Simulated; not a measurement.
# Cl8Pa2, PBE: a self-consistent calculation at fixed positions

Program: an electronic-structure code (development build), plane waves with its own PAW datasets. The cell is a known structure type with other elements put in, then strained and with its atoms displaced. It was generated, and needn't be a real material.

## Input

Lengths are in Å, energies in eV and positions fractional. Keys for the starting density, mixing and convergence are left out.

```yaml
crystal:
  lattice:
    - [-4.427156, 4.213479, 3.720317]
    - [4.163093, -4.400524, 3.634906]
    - [4.321847, 4.295215, -3.927742]
  atoms:
    - { symbol: Cl, position: [0.331191, 0.792352, 0.544113] }
    - { symbol: Cl, position: [0.830072, 0.743357, 0.418528] }
    - { symbol: Cl, position: [0.701377, 0.771364, 0.906034] }
    - { symbol: Cl, position: [0.76595, 0.345111, 0.018749] }
    - { symbol: Cl, position: [0.645346, 0.183988, 0.422162] }
    - { symbol: Cl, position: [0.217825, 0.642049, 0.96092] }
    - { symbol: Cl, position: [0.267019, 0.206626, 0.059614] }
    - { symbol: Cl, position: [0.219769, 0.250238, 0.573913] }
    - { symbol: Pa, position: [0.102137, 0.872249, 0.245463] }
    - { symbol: Pa, position: [0.833823, 0.101427, 0.690431] }
kpoints:
  mp_grid: { grid: [4, 4, 3], shift: [0.5, 0.0, 0.5] }
magnetization:
  spin_polarized: false
scf:
  occupations: { method: fermi_dirac }
  lower_state_search: "off"
hamiltonian:
  pseudopotentials: { kind: paw }
  xc: pbe
basis:
  ecutwfc: 420
```

## Result

- Free energy: -35948.9585 eV per cell, -3594.8958 eV per atom (its zero depends on the PAW datasets)
- Energy extrapolated to zero smearing: -35948.6707 eV per cell
- Valence electrons: 82
- k-points at the start of the run: 24
- Spin: not polarised

Electrons near each atom are the smooth valence density's integral over a sphere (radii in Å: Cl 1.28, Pa 1.40). The spheres may overlap, only waves up to 11 Å⁻¹ are summed, and the values aren't ionic charges.

| Atom | Electrons |
|---|---|
| Cl 1 | 6.26 |
| Cl 2 | 6.33 |
| Cl 3 | 6.21 |
| Cl 4 | 6.23 |
| Cl 5 | 6.34 |
| Cl 6 | 6.22 |
| Cl 7 | 6.19 |
| Cl 8 | 6.30 |
| Pa 9 | 9.66 |
| Pa 10 | 9.67 |

Long-wave Fourier components of the smooth valence density, as its integral over the cell times exp(-iG·r), in electrons:

| h k l | d, Å | Re | Im |
|---|---|---|---|
| 1 -1 0 | 6.082 | -0.05 | -1.72 |
| 0 0 1 | 5.917 | -2.30 | -0.18 |
| 1 0 -1 | 5.750 | 8.25 | 1.49 |
| 0 1 -1 | 5.699 | -16.8 | 1.50 |
| 1 0 0 | 5.417 | 8.71 | 1.07 |
| 0 1 0 | 5.358 | 12.4 | 1.26 |
| 1 -1 1 | 4.249 | -18.7 | -2.17 |
| 1 -1 -1 | 4.233 | 19.8 | -1.23 |
| 1 1 -1 | 3.667 | -2.89 | -1.62 |
| 1 0 -2 | 3.460 | 3.22 | -0.37 |
| 2 -1 -1 | 3.455 | 1.28 | 3.97 |
| 0 1 -2 | 3.453 | 3.63 | 1.09 |
| 1 -2 1 | 3.422 | 3.96 | -0.90 |
| 2 -1 0 | 3.383 | 1.02 | -4.45 |

This state isn't known to be the ground state.
